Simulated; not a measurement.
# Se8Cu4Y4, PBE: a self-consistent calculation at fixed positions

Program: an electronic-structure code (development build), plane waves with its own PAW datasets. The cell is a known structure type with other elements put in, then strained and with its atoms displaced. It was generated, and needn't be a real material.

## Input

Lengths are in Å, energies in eV and positions fractional. Keys for the starting density, mixing and convergence are left out.

```yaml
crystal:
  lattice:
    - [6.615883, 0.005159, 0.012378]
    - [0.005744, 7.376246, -0.008769]
    - [-0.888773, -0.008977, 6.95561]
  atoms:
    - { symbol: Se, position: [0.615963, 0.248521, 0.028532] }
    - { symbol: Se, position: [0.378394, 0.723639, 0.511412] }
    - { symbol: Se, position: [0.430365, 0.697915, 0.986215] }
    - { symbol: Se, position: [0.53924, 0.200045, 0.506682] }
    - { symbol: Se, position: [0.046222, 0.418066, 0.264081] }
    - { symbol: Se, position: [0.928278, 0.898305, 0.217959] }
    - { symbol: Se, position: [0.859897, 0.611028, 0.729611] }
    - { symbol: Se, position: [0.115488, 0.111883, 0.812232] }
    - { symbol: Cu, position: [0.088188, 0.63419, 0.039088] }
    - { symbol: Cu, position: [0.948942, 0.15842, 0.44174] }
    - { symbol: Cu, position: [0.913813, 0.34207, 0.977767] }
    - { symbol: Cu, position: [0.090743, 0.869828, 0.54682] }
    - { symbol: "Y", position: [0.268814, 0.034675, 0.195606] }
    - { symbol: "Y", position: [0.685978, 0.511769, 0.283027] }
    - { symbol: "Y", position: [0.680149, 0.956902, 0.768904] }
    - { symbol: "Y", position: [0.265633, 0.456211, 0.683793] }
kpoints:
  mp_grid: { grid: [3, 3, 3], shift: [0.0, 0.5, 0.5] }
magnetization:
  spin_polarized: false
scf:
  occupations: { method: fermi_dirac, width: 0.1437 }
  lower_state_search: "off"
hamiltonian:
  pseudopotentials: { kind: paw }
  xc: pbe
basis:
  ecutwfc: 420
```

## Result

- Free energy: -85663.5647 eV per cell, -5353.9728 eV per atom (its zero depends on the PAW datasets)
- Energy extrapolated to zero smearing: -85663.5518 eV per cell
- Valence electrons: 248
- k-points at the start of the run: 14
- Spin: not polarised

Electrons near each atom are the smooth valence density's integral over a sphere (radii in Å: Se 1.40, Cu 1.40, Y 1.40). The spheres may overlap, only waves up to 11 Å⁻¹ are summed, and the values aren't ionic charges.

| Atom | Electrons |
|---|---|
| Se 1 | 15.33 |
| Se 2 | 15.34 |
| Se 3 | 15.16 |
| Se 4 | 15.14 |
| Se 5 | 15.53 |
| Se 6 | 15.27 |
| Se 7 | 15.08 |
| Se 8 | 15.17 |
| Cu 9 | 18.77 |
| Cu 10 | 18.54 |
| Cu 11 | 19.13 |
| Cu 12 | 18.74 |
| Y 13 | 8.91 |
| Y 14 | 8.96 |
| Y 15 | 8.79 |
| Y 16 | 8.90 |

Long-wave Fourier components of the smooth valence density, as the integral over the cell of the density times exp(-iG·r), in electrons:

| h k l | d, Å | Re | Im |
|---|---|---|---|
| 0 1 0 | 7.376 | -3.49 | -3.73 |
| 0 0 1 | 6.957 | 4.98 | -3.75 |
| 1 0 0 | 6.564 | 51.4 | -4.93 |
| 1 0 -1 | 5.103 | 1.18 | 20.8 |
| 0 1 -1 | 5.067 | -21.4 | -5.72 |
| 0 1 1 | 5.055 | -37.7 | -0.77 |
| 1 1 0 | 4.907 | 29.9 | -8.90 |
| 1 -1 0 | 4.901 | -26.4 | -1.02 |
| 1 0 1 | 4.502 | 8.06 | -1.02 |
| 1 1 -1 | 4.202 | -21.0 | 4.63 |
| 1 -1 -1 | 4.191 | -25.0 | -3.51 |
| 1 -1 1 | 3.844 | -24.9 | 11.6 |
| 1 1 1 | 3.842 | -16.2 | -13.6 |
| 0 2 0 | 3.688 | -22.1 | -17.8 |

This state isn't known to be the ground state.
